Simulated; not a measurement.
# SZnCu2, RPBE +U: a self-consistent calculation at fixed positions

Program: an electronic-structure code (development build), plane waves with its own PAW datasets. The cell is a known structure type with other elements put in, then strained and with its atoms displaced. It was generated, and needn't be a real material.

## Input

Lengths are in Å, energies in eV and positions fractional. Keys for the starting density, mixing and convergence are left out.

```yaml
crystal:
  lattice:
    - [0.000132, 3.148091, 3.146589]
    - [3.147143, -0.001001, 3.147722]
    - [3.144571, 3.146653, 0.00157]
  atoms:
    - { symbol: S, position: [0.013777, 0.982462, 0.033954] }
    - { symbol: Zn, position: [0.502367, 0.507149, 0.502303] }
    - { symbol: Cu, position: [0.281137, 0.273953, 0.266674] }
    - { symbol: Cu, position: [0.731263, 0.774855, 0.757038] }
kpoints:
  mp_grid: { grid: [5, 5, 5], shift: [0.0, 0.0, 0.5] }
magnetization:
  spin_polarized: false
scf:
  occupations: { method: methfessel_paxton, width: 0.0626 }
  lower_state_search: "off"
hamiltonian:
  pseudopotentials: { kind: paw }
  xc: rpbe
  hubbard:
    projectors: all-electron-ortho-atomic
    sites: [{ species: Cu, l: d, u_eff: 6.98 }]
basis:
  ecutwfc: 420
```

## Result

- Free energy: -17488.8853 eV per cell, -4372.2213 eV per atom (its zero depends on the PAW datasets)
- Energy extrapolated to zero smearing: -17488.8854 eV per cell
- Valence electrons: 56
- k-points at the start of the run: 63
- Spin: not polarised

Electrons near each atom are the smooth valence density's integral over a sphere (radii in Å: S 1.32, Zn 1.40, Cu 1.40). The spheres may overlap, only waves up to 11 Å⁻¹ are summed, and the values aren't ionic charges.

| Atom | Electrons |
|---|---|
| S 1 | 5.17 |
| Zn 2 | 11.10 |
| Cu 3 | 18.35 |
| Cu 4 | 18.35 |

Eigenvalues of the Hubbard occupation matrices (for one spin):

- Cu 3 3d: 0.99 0.99 0.99 0.99 0.99
- Cu 4 3d: 0.99 0.99 0.99 0.99 0.99

Long-wave Fourier components of the smooth valence density, as its integral over the cell times exp(-iG·r), in electrons:

| h k l | d, Å | Re | Im |
|---|---|---|---|
| 0 1 0 | 3.635 | -5.76 | 0.76 |
| 1 1 1 | 3.634 | -0.30 | -1.49 |
| 1 0 0 | 3.634 | -10.8 | 0.04 |
| 0 0 1 | 3.631 | -6.88 | -0.50 |
| 1 0 1 | 3.148 | -17.8 | 2.23 |
| 1 1 0 | 3.146 | -17.5 | 5.20 |
| 0 1 1 | 3.146 | -17.6 | 5.95 |
| 1 -1 0 | 2.226 | 32.4 | 2.77 |
| 1 2 1 | 2.226 | 30.3 | -10.9 |
| 2 1 1 | 2.225 | 30.3 | -7.96 |
| 0 1 -1 | 2.225 | 32.7 | -1.78 |
| 1 1 2 | 2.224 | 30.8 | -9.17 |
| 1 0 -1 | 2.224 | 32.7 | 1.02 |
| 1 -1 1 | 1.899 | -9.72 | -0.49 |

This state isn't known to be the ground state.
